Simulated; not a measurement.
# Co2Sc2, r2SCAN: a self-consistent calculation at fixed positions

Program: an electronic-structure code (development build), plane waves with its own PAW datasets. The cell is disordered. It was generated, and needn't be a real material.

## Input

Lengths are in Å, energies in eV and positions fractional. Keys for the starting density, mixing and convergence are left out.

```yaml
crystal:
  lattice:
    - [3.81801, -0.031445, 0.007717]
    - [0.009001, 4.172068, -0.243228]
    - [-0.446371, 0.235641, 4.02489]
  atoms:
    - { symbol: Co, position: [0.187248, 0.010317, 0.33301] }
    - { symbol: Co, position: [0.241628, 0.368687, 0.762455] }
    - { symbol: Sc, position: [0.752763, 0.9659, 0.814228] }
    - { symbol: Sc, position: [0.600604, 0.529752, 0.298915] }
kpoints:
  mp_grid: { grid: [5, 4, 5], shift: [0.0, 0.0, 0.5] }
magnetization:
  spin_polarized: false
scf:
  occupations: { method: fermi_dirac }
  lower_state_search: "off"
hamiltonian:
  pseudopotentials: { kind: paw }
  xc: r2scan
basis:
  ecutwfc: 500
```

## Result

- Free energy: -14543.4239 eV per cell, -3635.8560 eV per atom (its zero depends on the PAW datasets)
- Energy extrapolated to zero smearing: -14543.3589 eV per cell
- Valence electrons: 56
- k-points at the start of the run: 51
- Spin: not polarised

Electrons near each atom are the smooth valence density's integral over a sphere (radii in Å: Co 1.39, Sc 1.40). The spheres may overlap, only waves up to 11 Å⁻¹ are summed, and the values aren't ionic charges.

| Atom | Electrons |
|---|---|
| Co 1 | 16.77 |
| Co 2 | 16.79 |
| Sc 3 | 9.79 |
| Sc 4 | 9.79 |

Long-wave Fourier components of the smooth valence density, as its integral over the cell times exp(-iG·r), in electrons:

| h k l | d, Å | Re | Im |
|---|---|---|---|
| 0 1 0 | 4.179 | 4.60 | -8.41 |
| 0 0 1 | 4.032 | -5.31 | 1.60 |
| 1 0 0 | 3.796 | 0.14 | -15.0 |
| 1 0 -1 | 2.927 | -1.01 | 4.77 |
| 0 1 -1 | 2.903 | -11.0 | 7.72 |
| 0 1 1 | 2.901 | 5.66 | -8.03 |
| 1 -1 0 | 2.818 | 20.7 | 0.98 |
| 1 1 0 | 2.801 | -2.46 | -2.19 |
| 1 0 1 | 2.625 | -0.46 | 6.70 |
| 1 -1 -1 | 2.402 | 20.2 | 7.96 |
| 1 1 -1 | 2.393 | 20.2 | 24.4 |
| 1 -1 1 | 2.228 | -24.2 | 7.83 |
| 1 1 1 | 2.218 | -26.1 | -6.46 |
| 0 2 0 | 2.090 | 17.1 | 8.86 |

This state isn't known to be the ground state.
